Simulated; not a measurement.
# Ca2B12, a composed functional: a self-consistent calculation at fixed positions

Program: an electronic-structure code (development build), plane waves with its own PAW datasets. The cell is a slab in vacuum. It was generated, and needn't be a real material.

## Input

Lengths are in Å, energies in eV and positions fractional. Keys for the starting density, mixing and convergence are left out.

```yaml
crystal:
  lattice:
    - [4.068943, 0.0, 0.0]
    - [-0.027487, 4.088381, 0.0]
    - [0.0, 0.0, 24.39152917]
  atoms:
    - { symbol: Ca, position: [0.9868, 0.005522, 0.47871823] }
    - { symbol: Ca, position: [0.97999, 0.997368, 0.65151836] }
    - { symbol: B, position: [0.214352, 0.510129, 0.39404032] }
    - { symbol: B, position: [0.191714, 0.474234, 0.56412968] }
    - { symbol: B, position: [0.809858, 0.467653, 0.39824322] }
    - { symbol: B, position: [0.784177, 0.483425, 0.56402345] }
    - { symbol: B, position: [0.500049, 0.234749, 0.3934356] }
    - { symbol: B, position: [0.490207, 0.218808, 0.56787591] }
    - { symbol: B, position: [0.491606, 0.7673, 0.39225544] }
    - { symbol: B, position: [0.485594, 0.814118, 0.56505641] }
    - { symbol: B, position: [0.496285, 0.49258, 0.34848164] }
    - { symbol: B, position: [0.496373, 0.514258, 0.51316702] }
    - { symbol: B, position: [0.514623, 0.515052, 0.44615888] }
    - { symbol: B, position: [0.508989, 0.512098, 0.60923252] }
kpoints:
  mp_grid: { grid: [5, 5, 1], shift: [0.5, 0.0, 0.0] }
magnetization:
  spin_polarized: false
scf:
  occupations: { method: fermi_dirac }
  lower_state_search: "off"
hamiltonian:
  pseudopotentials: { kind: paw }
  xc: { exchange: r2scan, correlation: pbe }
efield:
  axis: 3
  dipole_correction: true
  amplitude: -0.221
basis:
  ecutwfc: 500
```

## Result

- Free energy: -5521.2972 eV per cell, -394.3784 eV per atom (its zero depends on the PAW datasets)
- Energy extrapolated to zero smearing: -5521.2826 eV per cell
- Valence electrons: 56
- k-points at the start of the run: 13
- Spin: not polarised

Electrons near each atom are the smooth valence density's integral over a sphere (radii in Å: Ca 1.40, B 1.15). The spheres may overlap, only waves up to 11 Å⁻¹ are summed, and the values aren't ionic charges.

| Atom | Electrons |
|---|---|
| Ca 1 | 8.33 |
| Ca 2 | 8.26 |
| B 3 | 4.02 |
| B 4 | 3.72 |
| B 5 | 3.73 |
| B 6 | 3.89 |
| B 7 | 3.93 |
| B 8 | 4.02 |
| B 9 | 3.82 |
| B 10 | 3.58 |
| B 11 | 3.58 |
| B 12 | 3.59 |
| B 13 | 3.74 |
| B 14 | 3.72 |

Long-wave Fourier components of the smooth valence density, as its integral over the cell times exp(-iG·r), in electrons:

| h k l | d, Å | Re | Im |
|---|---|---|---|
| 0 0 1 | 24.392 | -45.6 | 2.89 |
| 0 0 2 | 12.196 | 21.4 | -2.51 |
| 0 0 3 | 8.130 | 0.99 | -0.70 |
| 0 0 4 | 6.098 | -10.6 | 3.24 |
| 0 0 5 | 4.878 | 7.43 | -2.39 |
| 0 1 0 | 4.088 | -0.80 | -0.62 |
| 1 0 0 | 4.069 | -0.22 | 1.26 |
| 0 0 6 | 4.065 | 0.30 | -1.08 |
| 0 1 1 | 4.032 | 1.19 | 6.67 |
| 0 1 -1 | 4.032 | 1.36 | -5.50 |
| 1 0 1 | 4.013 | -0.02 | 4.66 |
| 1 0 -1 | 4.013 | 1.45 | -6.56 |
| 0 1 2 | 3.876 | -1.66 | -6.82 |
| 0 1 -2 | 3.876 | -1.73 | 5.93 |

This state isn't known to be the ground state.
